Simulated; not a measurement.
# B2Cr4, ωPBEh: a self-consistent calculation at fixed positions

Program: an electronic-structure code (development build), plane waves with its own PAW datasets. The cell is a known structure type with other elements put in, at an estimated volume. It was generated, and needn't be a real material.

## Input

Lengths are in Å, energies in eV and positions fractional. Keys for the starting density, mixing and convergence are left out.

```yaml
crystal:
  lattice:
    - [-2.5602183, 2.5602183, 2.17857091]
    - [2.5602183, -2.5602183, 2.17857091]
    - [2.5602183, 2.5602183, -2.17857091]
  atoms:
    - { symbol: B, position: [0.25, 0.25, 0.0], spin: 0.0 }
    - { symbol: B, position: [0.75, 0.75, 0.0], spin: 0.0 }
    - { symbol: Cr, position: [0.6677, 0.1677, 0.8354], spin: 3.0 }
    - { symbol: Cr, position: [0.1677, 0.3323, 0.5], spin: -3.0 }
    - { symbol: Cr, position: [0.3323, 0.8323, 0.1646], spin: 3.0 }
    - { symbol: Cr, position: [0.8323, 0.6677, 0.5], spin: -3.0 }
kpoints:
  mp_grid: { grid: [5, 5, 5], shift: [0, 0, 0] }
magnetization:
  spin_polarized: true
scf:
  occupations: { method: gaussian, width: 0.0598 }
hamiltonian:
  pseudopotentials: { kind: paw }
  xc: wpbeh
basis:
  ecutwfc: 420
```

## Result

- Free energy: -13821.7820 eV per cell, -2303.6303 eV per atom (its zero depends on the PAW datasets)
- Energy extrapolated to zero smearing: -13821.7820 eV per cell
- Valence electrons: 62
- k-points at the start of the run: 27
- Spin: collinear
- Total spin moment of the cell: about 0.0 μB

Electrons near each atom are the smooth valence density's integral over a sphere (radii in Å: B 1.15, Cr 1.40). The spheres may overlap, only waves up to 11 Å⁻¹ are summed, and the values aren't ionic charges. The spin moments are the program's own, from other spheres that don't overlap.

| Atom | Electrons | Spin moment, μB |
|---|---|---|
| B 1 | 3.28 | 0.00 |
| B 2 | 3.28 | 0.00 |
| Cr 3 | 14.12 | 2.22 |
| Cr 4 | 14.12 | -2.22 |
| Cr 5 | 14.12 | -2.22 |
| Cr 6 | 14.12 | 2.22 |

Long-wave Fourier components of the smooth valence density, as its integral over the cell times exp(-iG·r), in electrons:

| h k l | d, Å | Re | Im |
|---|---|---|---|
| 0 0 1 | 3.621 | -6.73 | 0.00 |
| 1 -1 0 | 3.621 | -6.73 | 0.00 |
| 1 -1 1 | 2.560 | -15.0 | 0.00 |
| 1 -1 -1 | 2.560 | -14.9 | 0.00 |
| 1 1 -1 | 2.179 | 27.2 | 0.00 |
| 0 1 1 | 2.027 | 19.8 | 0.00 |
| 0 1 -2 | 2.027 | -19.8 | 0.00 |
| 1 0 1 | 2.027 | -19.8 | 0.00 |
| 1 0 -2 | 2.027 | 19.8 | 0.00 |
| 1 -2 0 | 2.027 | -19.8 | 0.00 |
| 1 -2 1 | 2.027 | 19.8 | 0.00 |
| 2 -1 0 | 2.027 | 19.8 | 0.00 |
| 2 -1 -1 | 2.027 | -19.8 | 0.00 |
| 0 2 -1 | 1.867 | -6.75 | 0.00 |

This state isn't known to be the ground state.
